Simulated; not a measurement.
# VRh2SnNGeCa3, LDA: a self-consistent calculation at fixed positions

Program: an electronic-structure code (development build), plane waves with its own PAW datasets. The cell is a stack of two films. It was generated, and needn't be a real material.

## Input

Lengths are in Å, energies in eV and positions fractional. Keys for the starting density, mixing and convergence are left out.

```yaml
crystal:
  lattice:
    - [4.605231, 0.032484, -0.010379]
    - [-0.032484, -4.456257, -0.006152]
    - [-0.019414, 0.011508, 8.300464]
  atoms:
    - { symbol: V, position: [0.331663, 0.135761, 0.082974] }
    - { symbol: Rh, position: [0.804443, 0.102827, 0.246228] }
    - { symbol: Rh, position: [0.336294, 0.650701, 0.273136] }
    - { symbol: Sn, position: [0.867701, 0.699728, 0.073096] }
    - { symbol: "N", position: [0.825852, 0.269964, 0.510204] }
    - { symbol: Ge, position: [0.314525, 0.724388, 0.841438] }
    - { symbol: Ca, position: [0.868894, 0.751975, 0.518713] }
    - { symbol: Ca, position: [0.294222, 0.229006, 0.47026] }
    - { symbol: Ca, position: [0.830338, 0.328677, 0.817936] }
kpoints:
  mp_grid: { grid: [4, 4, 2], shift: [0.5, 0.0, 0.0] }
magnetization:
  spin_polarized: false
scf:
  occupations: { method: fermi_dirac, width: 0.0291 }
  lower_state_search: "off"
hamiltonian:
  pseudopotentials: { kind: paw }
  xc: lda
basis:
  ecutwfc: 420
```

## Result

- Free energy: -31205.5498 eV per cell, -3467.2833 eV per atom (its zero depends on the PAW datasets)
- Energy extrapolated to zero smearing: -31205.5312 eV per cell
- Valence electrons: 110
- k-points at the start of the run: 16
- Spin: not polarised

Electrons near each atom are the smooth valence density's integral over a sphere (radii in Å: V 1.40, Rh 1.40, Sn 1.40, N 1.02, Ge 1.40, Ca 1.40). The spheres may overlap, only waves up to 11 Å⁻¹ are summed, and the values aren't ionic charges.

| Atom | Electrons |
|---|---|
| V 1 | 11.99 |
| Rh 2 | 16.40 |
| Rh 3 | 16.26 |
| Sn 4 | 12.60 |
| N 5 | 4.79 |
| Ge 6 | 12.88 |
| Ca 7 | 8.86 |
| Ca 8 | 8.88 |
| Ca 9 | 8.63 |

Long-wave Fourier components of the smooth valence density, as its integral over the cell times exp(-iG·r), in electrons:

| h k l | d, Å | Re | Im |
|---|---|---|---|
| 0 0 1 | 8.300 | 8.26 | -24.5 |
| 1 0 0 | 4.605 | 3.68 | -2.08 |
| 0 1 0 | 4.456 | 1.57 | 5.90 |
| 0 0 2 | 4.150 | -6.11 | 2.48 |
| 1 0 -1 | 4.035 | -4.05 | -6.29 |
| 1 0 1 | 4.019 | -1.61 | -2.11 |
| 0 1 -1 | 3.931 | 3.73 | 17.2 |
| 0 1 1 | 3.921 | -0.90 | -1.55 |
| 1 -1 0 | 3.225 | -8.75 | 5.83 |
| 1 1 0 | 3.179 | 10.0 | 4.39 |
| 1 0 -2 | 3.090 | -2.90 | 7.30 |
| 1 0 2 | 3.076 | 16.6 | -4.46 |
| 0 1 -2 | 3.041 | 5.58 | 3.96 |
| 0 1 2 | 3.033 | -2.94 | -12.4 |

This state isn't known to be the ground state.
